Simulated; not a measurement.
# Be8Si2Au2Co2, a composed functional: a self-consistent calculation at fixed positions

Program: an electronic-structure code (development build), plane waves with its own PAW datasets. The cell is a stack of two films. It was generated, and needn't be a real material.

## Input

Lengths are in Å, energies in eV and positions fractional. Keys for the starting density, mixing and convergence are left out.

```yaml
crystal:
  lattice:
    - [3.67495, -0.068122, -0.127322]
    - [-0.068122, 3.696896, 0.002078]
    - [-0.401932, 0.006559, 11.57088]
  atoms:
    - { symbol: Be, position: [0.180597, 0.177309, 0.043264] }
    - { symbol: Be, position: [0.647241, 0.687582, 0.051243] }
    - { symbol: Be, position: [0.150784, 0.691309, 0.329118] }
    - { symbol: Be, position: [0.640752, 0.195208, 0.355041] }
    - { symbol: Si, position: [0.109158, 0.709339, 0.137082] }
    - { symbol: Si, position: [0.662588, 0.182242, 0.525222] }
    - { symbol: Be, position: [0.167694, 0.194305, 0.213076] }
    - { symbol: Be, position: [0.62988, 0.650752, 0.20906] }
    - { symbol: Be, position: [0.653428, 0.636626, 0.448139] }
    - { symbol: Be, position: [0.125516, 0.166126, 0.443681] }
    - { symbol: Au, position: [0.236913, 0.657419, 0.719752] }
    - { symbol: Au, position: [0.758771, 0.147927, 0.714014] }
    - { symbol: Co, position: [0.196904, 0.17359, 0.897283] }
    - { symbol: Co, position: [0.735672, 0.645484, 0.868071] }
kpoints:
  mp_grid: { grid: [5, 5, 2], shift: [0.0, 0.5, 0.0] }
magnetization:
  spin_polarized: false
scf:
  occupations: { method: fermi_dirac }
  lower_state_search: "off"
hamiltonian:
  pseudopotentials: { kind: paw }
  xc: { exchange: { rpw86: 0.14, rpbe: 0.86 }, correlation: pbe }
basis:
  ecutwfc: 420
```

## Result

- Free energy: -38632.7623 eV per cell, -2759.4830 eV per atom (its zero depends on the PAW datasets)
- Energy extrapolated to zero smearing: -38632.6119 eV per cell
- Valence electrons: 96
- k-points at the start of the run: 26
- Spin: not polarised

Electrons near each atom are the smooth valence density's integral over a sphere (radii in Å: Be 1.31, Si 1.40, Au 1.40, Co 1.39). The spheres may overlap, only waves up to 11 Å⁻¹ are summed, and the values aren't ionic charges.

| Atom | Electrons |
|---|---|
| Be 1 | 3.42 |
| Be 2 | 2.48 |
| Be 3 | 2.20 |
| Be 4 | 2.48 |
| Si 5 | 4.45 |
| Si 6 | 4.38 |
| Be 7 | 2.51 |
| Be 8 | 2.60 |
| Be 9 | 2.50 |
| Be 10 | 2.47 |
| Au 11 | 18.17 |
| Au 12 | 18.41 |
| Co 13 | 16.85 |
| Co 14 | 16.85 |

Long-wave Fourier components of the smooth valence density, as its integral over the cell times exp(-iG·r), in electrons:

| h k l | d, Å | Re | Im |
|---|---|---|---|
| 0 0 1 | 11.550 | 14.6 | 46.9 |
| 0 0 2 | 5.775 | -23.8 | 14.8 |
| 0 0 3 | 3.850 | -2.34 | -3.18 |
| 0 1 0 | 3.695 | -1.45 | -0.97 |
| 1 0 0 | 3.666 | 5.36 | 0.93 |
| 1 0 -1 | 3.567 | 7.27 | -6.63 |
| 0 1 -1 | 3.520 | -1.97 | 1.75 |
| 0 1 1 | 3.518 | -1.64 | -0.44 |
| 1 0 1 | 3.427 | 0.53 | -1.22 |
| 1 0 -2 | 3.197 | -0.26 | -4.24 |
| 0 1 -2 | 3.114 | 1.26 | -3.68 |
| 0 1 2 | 3.111 | 4.22 | -8.89 |
| 1 0 2 | 3.003 | -1.70 | -1.12 |
| 0 0 4 | 2.888 | -7.04 | 21.3 |

This state isn't known to be the ground state.
